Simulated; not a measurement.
# Ge8Se8, PBE: a self-consistent calculation at fixed positions

Program: an electronic-structure code (development build), plane waves with its own PAW datasets. The cell is a known structure type with other elements put in, then strained and with its atoms displaced. It was generated, and needn't be a real material.

## Input

Lengths are in Å, energies in eV and positions fractional. Keys for the starting density, mixing and convergence are left out.

```yaml
crystal:
  lattice:
    - [4.966574, 4.737098, 0.232867]
    - [4.717045, -4.470229, 0.253208]
    - [1.454122, 0.070623, -8.667084]
  atoms:
    - { symbol: Ge, position: [0.826903, 0.223803, 0.917088] }
    - { symbol: Ge, position: [0.81296, 0.231023, 0.54962] }
    - { symbol: Ge, position: [0.137718, 0.829129, 0.038967] }
    - { symbol: Ge, position: [0.189456, 0.79315, 0.447458] }
    - { symbol: Ge, position: [0.404602, 0.265296, 0.881543] }
    - { symbol: Ge, position: [0.757331, 0.547504, 0.636628] }
    - { symbol: Ge, position: [0.555517, 0.780164, 0.143333] }
    - { symbol: Ge, position: [0.260224, 0.483519, 0.370667] }
    - { symbol: Se, position: [0.970471, 0.085861, 0.764895] }
    - { symbol: Se, position: [0.085228, 0.937178, 0.234229] }
    - { symbol: Se, position: [0.457247, 0.575233, 0.73602] }
    - { symbol: Se, position: [0.539615, 0.417002, 0.257972] }
    - { symbol: Se, position: [0.496957, 0.129867, 0.645545] }
    - { symbol: Se, position: [0.912926, 0.535265, 0.832275] }
    - { symbol: Se, position: [0.492909, 0.915269, 0.328355] }
    - { symbol: Se, position: [0.105214, 0.476147, 0.155914] }
kpoints:
  mp_grid: { grid: [3, 3, 2], shift: [0.0, 0.0, 0.5] }
magnetization:
  spin_polarized: false
scf:
  occupations: { method: fermi_dirac }
  lower_state_search: "off"
hamiltonian:
  pseudopotentials: { kind: paw }
  xc: pbe
basis:
  ecutwfc: 420
```

## Result

- Free energy: -78096.6227 eV per cell, -4881.0389 eV per atom (its zero depends on the PAW datasets)
- Energy extrapolated to zero smearing: -78096.4696 eV per cell
- Valence electrons: 240
- k-points at the start of the run: 9
- Spin: not polarised

Electrons near each atom are the smooth valence density's integral over a sphere (radii in Å: Ge 1.40, Se 1.40). The spheres may overlap, only waves up to 11 Å⁻¹ are summed, and the values aren't ionic charges.

| Atom | Electrons |
|---|---|
| Ge 1 | 13.98 |
| Ge 2 | 13.11 |
| Ge 3 | 13.57 |
| Ge 4 | 13.31 |
| Ge 5 | 12.86 |
| Ge 6 | 13.64 |
| Ge 7 | 13.48 |
| Ge 8 | 13.55 |
| Se 9 | 15.76 |
| Se 10 | 15.80 |
| Se 11 | 15.23 |
| Se 12 | 15.22 |
| Se 13 | 15.10 |
| Se 14 | 15.45 |
| Se 15 | 15.62 |
| Se 16 | 15.10 |

Long-wave Fourier components of the smooth valence density, as its integral over the cell times exp(-iG·r), in electrons:

| h k l | d, Å | Re | Im |
|---|---|---|---|
| 0 0 1 | 8.729 | -0.24 | 1.39 |
| 1 0 0 | 6.832 | -5.48 | -8.64 |
| 0 1 0 | 6.478 | -16.2 | -4.16 |
| 1 0 1 | 5.626 | -20.3 | 5.60 |
| 0 1 1 | 5.390 | 36.4 | -7.90 |
| 1 0 -1 | 5.163 | 61.3 | -10.9 |
| 0 1 -1 | 5.032 | -40.7 | 8.33 |
| 1 1 0 | 4.810 | 36.5 | -3.40 |
| 1 -1 0 | 4.598 | -20.8 | -7.78 |
| 1 1 1 | 4.435 | 2.94 | 1.31 |
| 0 0 2 | 4.364 | -43.7 | 1.45 |
| 1 -1 1 | 4.083 | 23.6 | 5.37 |
| 1 -1 -1 | 4.054 | -2.14 | -5.07 |
| 1 1 -1 | 4.021 | -16.2 | -1.17 |

This state isn't known to be the ground state.
